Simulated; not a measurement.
# Zr5Sn4, a composed functional: a self-consistent calculation at fixed positions

Program: an electronic-structure code (development build), plane waves with its own PAW datasets. The cell is a known structure type with other elements put in, at an estimated volume. It was generated, and needn't be a real material.

## Input

Lengths are in Å, energies in eV and positions fractional. Keys for the starting density, mixing and convergence are left out.

```yaml
crystal:
  lattice:
    - [0.0, 0.0, 3.550241]
    - [5.071071, -5.071071, 1.775121]
    - [5.071071, 5.071071, -1.775121]
  atoms:
    - { symbol: Zr, position: [0.0, 0.0, 0.0] }
    - { symbol: Sn, position: [0.284, 0.7678, 0.3358] }
    - { symbol: Sn, position: [0.0518, 0.6642, 0.7678] }
    - { symbol: Sn, position: [0.716, 0.2322, 0.6642] }
    - { symbol: Sn, position: [0.9482, 0.3358, 0.2322] }
    - { symbol: Zr, position: [0.3682, 0.9368, 0.6732] }
    - { symbol: Zr, position: [0.305, 0.3268, 0.9368] }
    - { symbol: Zr, position: [0.6318, 0.0632, 0.3268] }
    - { symbol: Zr, position: [0.695, 0.6732, 0.0632] }
kpoints:
  mp_grid: { grid: [3, 2, 2], shift: [0, 0, 0] }
magnetization:
  spin_polarized: false
scf:
  occupations: { method: methfessel_paxton, width: 0.0114 }
hamiltonian:
  pseudopotentials: { kind: paw }
  xc: { preset: r2scan0, exx: 0.323 }
basis:
  ecutwfc: 500
```

## Result

The hybrid ran on the mesh above. Its free energy and density were then corrected to a 5×3×3 mesh, by adding the change that an r2SCAN run showed between the two meshes.

- Free energy: -45121.8089 eV per cell, -5013.5343 eV per atom (its zero depends on the PAW datasets)
- Valence electrons: 116
- k-points at the start of the run: 8
- Spin: not polarised

Electrons near each atom are the smooth valence density's integral over a sphere (radii in Å: Zr 1.40, Sn 1.40). The spheres may overlap, only waves up to 11 Å⁻¹ are summed, and the values aren't ionic charges.

| Atom | Electrons |
|---|---|
| Zr 1 | 10.37 |
| Sn 2 | 12.74 |
| Sn 3 | 12.74 |
| Sn 4 | 12.74 |
| Sn 5 | 12.74 |
| Zr 6 | 10.35 |
| Zr 7 | 10.35 |
| Zr 8 | 10.35 |
| Zr 9 | 10.35 |

Long-wave Fourier components of the smooth valence density, as its integral over the cell times exp(-iG·r), in electrons:

| h k l | d, Å | Re | Im |
|---|---|---|---|
| 0 0 1 | 7.172 | 9.96 | 0.00 |
| 0 1 0 | 7.172 | 9.96 | 0.00 |
| 0 1 1 | 5.071 | -9.02 | 0.00 |
| 0 1 -1 | 5.071 | -9.02 | 0.00 |
| 0 0 2 | 3.586 | -18.2 | 0.00 |
| 0 2 0 | 3.586 | -18.3 | 0.00 |
| 1 0 0 | 3.351 | 6.28 | 0.00 |
| 1 0 -1 | 3.351 | 6.28 | 0.00 |
| 1 1 0 | 3.351 | 6.30 | 0.00 |
| 1 1 -1 | 3.351 | 6.27 | 0.00 |
| 0 1 2 | 3.207 | -3.21 | 0.00 |
| 0 1 -2 | 3.207 | 9.65 | 0.00 |
| 0 2 1 | 3.207 | 9.64 | 0.00 |
| 0 2 -1 | 3.207 | -3.19 | 0.00 |

This state isn't known to be the ground state.
